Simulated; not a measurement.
# Rb2O6N2Lu2In6, PBE: a self-consistent calculation at fixed positions

Program: an electronic-structure code (development build), plane waves with its own PAW datasets. The cell is a stack of two films. It was generated, and needn't be a real material.

## Input

Lengths are in Å, energies in eV and positions fractional. Keys for the starting density, mixing and convergence are left out.

```yaml
crystal:
  lattice:
    - [4.642633, 0.041791, -0.021109]
    - [0.045675, 5.20344, -0.075942]
    - [-0.066361, -0.218435, 14.346689]
  atoms:
    - { symbol: Rb, position: [0.51484, 0.448682, 0.302366] }
    - { symbol: Rb, position: [0.315977, 0.945896, 0.101892] }
    - { symbol: O, position: [0.172271, 0.450778, 0.098876] }
    - { symbol: O, position: [0.649158, 0.948223, 0.301443] }
    - { symbol: O, position: [0.783323, 0.636991, 0.099598] }
    - { symbol: O, position: [0.781065, 0.252325, 0.095438] }
    - { symbol: O, position: [0.033964, 0.133927, 0.299189] }
    - { symbol: O, position: [0.042801, 0.762259, 0.303243] }
    - { symbol: "N", position: [0.914047, 0.443955, 0.101651] }
    - { symbol: "N", position: [0.904734, 0.958085, 0.303584] }
    - { symbol: Lu, position: [0.109911, 0.258211, 0.64196] }
    - { symbol: Lu, position: [0.100464, 0.263992, 0.904637] }
    - { symbol: In, position: [0.587922, 0.765207, 0.638257] }
    - { symbol: In, position: [0.60213, 0.758451, 0.904523] }
    - { symbol: In, position: [0.123129, 0.766071, 0.500848] }
    - { symbol: In, position: [0.095253, 0.765552, 0.77192] }
    - { symbol: In, position: [0.604864, 0.261697, 0.49696] }
    - { symbol: In, position: [0.605214, 0.273745, 0.777132] }
kpoints:
  mp_grid: { grid: [4, 4, 2], shift: [0.0, 0.0, 0.0] }
magnetization:
  spin_polarized: false
scf:
  occupations: { method: fermi_dirac }
  lower_state_search: "off"
hamiltonian:
  pseudopotentials: { kind: paw }
  xc: pbe
basis:
  ecutwfc: 420
```

## Result

- Free energy: -73749.3332 eV per cell, -4097.1852 eV per atom (its zero depends on the PAW datasets)
- Energy extrapolated to zero smearing: -73749.2366 eV per cell
- Valence electrons: 192
- k-points at the start of the run: 20
- Spin: not polarised

Electrons near each atom are the smooth valence density's integral over a sphere (radii in Å: Rb 1.40, O 0.95, N 1.02, Lu 1.40, In 1.40). The spheres may overlap, only waves up to 11 Å⁻¹ are summed, and the values aren't ionic charges.

| Atom | Electrons |
|---|---|
| Rb 1 | 7.54 |
| Rb 2 | 7.53 |
| O 3 | 6.15 |
| O 4 | 6.18 |
| O 5 | 6.23 |
| O 6 | 6.18 |
| O 7 | 6.40 |
| O 8 | 6.18 |
| N 9 | 7.64 |
| N 10 | 7.92 |
| Lu 11 | 22.87 |
| Lu 12 | 22.80 |
| In 13 | 11.49 |
| In 14 | 11.45 |
| In 15 | 11.40 |
| In 16 | 11.55 |
| In 17 | 11.45 |
| In 18 | 11.62 |

Long-wave Fourier components of the smooth valence density, as its integral over the cell times exp(-iG·r), in electrons:

| h k l | d, Å | Re | Im |
|---|---|---|---|
| 0 0 1 | 14.342 | 1.01 | 26.5 |
| 0 0 2 | 7.171 | -7.28 | -4.25 |
| 0 1 0 | 5.201 | -1.21 | -21.9 |
| 0 1 -1 | 4.937 | -23.9 | -0.92 |
| 0 1 1 | 4.844 | 6.46 | -9.12 |
| 0 0 3 | 4.780 | 4.86 | 15.9 |
| 1 0 0 | 4.642 | 25.2 | -8.10 |
| 1 0 -1 | 4.428 | -8.51 | -3.08 |
| 1 0 1 | 4.405 | 20.7 | 5.58 |
| 0 1 -2 | 4.271 | -4.43 | -12.4 |
| 0 1 2 | 4.152 | -9.92 | 4.89 |
| 1 0 -2 | 3.912 | 1.29 | -1.45 |
| 1 0 2 | 3.881 | -4.91 | -5.89 |
| 0 0 4 | 3.585 | -26.5 | -16.7 |

This state isn't known to be the ground state.
